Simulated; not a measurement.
# H4Ba2Ga4, r2SCAN: a self-consistent calculation at fixed positions

Program: an electronic-structure code (development build), plane waves with its own PAW datasets. The cell is strained, with displaced atoms. It was generated, and needn't be a real material.

## Input

Lengths are in Å, energies in eV and positions fractional. Keys for the starting density, mixing and convergence are left out.

```yaml
crystal:
  lattice:
    - [2.302475, 3.867376, -4.970379]
    - [-2.229197, 3.717773, -0.085894]
    - [2.360157, 3.686087, 4.851911]
  atoms:
    - { symbol: H, position: [0.107637, 0.336246, 0.230343] }
    - { symbol: H, position: [0.599335, 0.343986, 0.72568] }
    - { symbol: H, position: [0.396549, 0.681585, 0.268699] }
    - { symbol: H, position: [0.895631, 0.67551, 0.765] }
    - { symbol: Ba, position: [0.997796, 0.998401, 0.996477] }
    - { symbol: Ba, position: [0.49437, 0.000135, 0.503073] }
    - { symbol: Ga, position: [0.432741, 0.330303, 0.89461] }
    - { symbol: Ga, position: [0.926385, 0.328616, 0.407273] }
    - { symbol: Ga, position: [0.067663, 0.659773, 0.602512] }
    - { symbol: Ga, position: [0.573952, 0.662888, 0.096763] }
kpoints:
  mp_grid: { grid: [3, 5, 3], shift: [0.0, 0.5, 0.5] }
magnetization:
  spin_polarized: false
scf:
  occupations: { method: cold, width: 0.0169 }
  lower_state_search: "off"
hamiltonian:
  pseudopotentials: { kind: paw }
  xc: r2scan
basis:
  ecutwfc: 500
```

## Result

- Free energy: -27159.0295 eV per cell, -2715.9030 eV per atom (its zero depends on the PAW datasets)
- Energy extrapolated to zero smearing: -27159.0295 eV per cell
- Valence electrons: 76
- k-points at the start of the run: 23
- Spin: not polarised

Electrons near each atom are the smooth valence density's integral over a sphere (radii in Å: H 0.66, Ba 1.40, Ga 1.40). The spheres may overlap, only waves up to 11 Å⁻¹ are summed, and the values aren't ionic charges.

| Atom | Electrons |
|---|---|
| H 1 | 0.67 |
| H 2 | 0.70 |
| H 3 | 0.68 |
| H 4 | 0.70 |
| Ba 5 | 7.39 |
| Ba 6 | 7.39 |
| Ga 7 | 12.26 |
| Ga 8 | 12.20 |
| Ga 9 | 12.28 |
| Ga 10 | 12.21 |

Long-wave Fourier components of the smooth valence density, as its integral over the cell times exp(-iG·r), in electrons:

| h k l | d, Å | Re | Im |
|---|---|---|---|
| 1 0 0 | 6.174 | -0.03 | 0.64 |
| 0 0 1 | 6.119 | -0.34 | 1.39 |
| 1 0 -1 | 4.908 | -28.8 | 0.23 |
| 1 1 0 | 4.020 | -0.11 | -0.18 |
| 1 0 1 | 3.942 | -11.5 | 0.30 |
| 0 1 1 | 3.906 | 0.54 | 0.29 |
| 0 1 0 | 3.848 | -12.4 | -0.46 |
| 1 1 1 | 3.744 | -12.9 | -0.18 |
| 2 0 0 | 3.087 | 31.3 | 0.29 |
| 1 1 -1 | 3.074 | 32.0 | 0.84 |
| 0 0 2 | 3.059 | 15.8 | -0.16 |
| 2 1 0 | 3.033 | 16.9 | 0.87 |
| 2 0 -1 | 3.032 | 0.12 | -2.81 |
| 1 0 -2 | 3.012 | 0.55 | 1.65 |

This state isn't known to be the ground state.
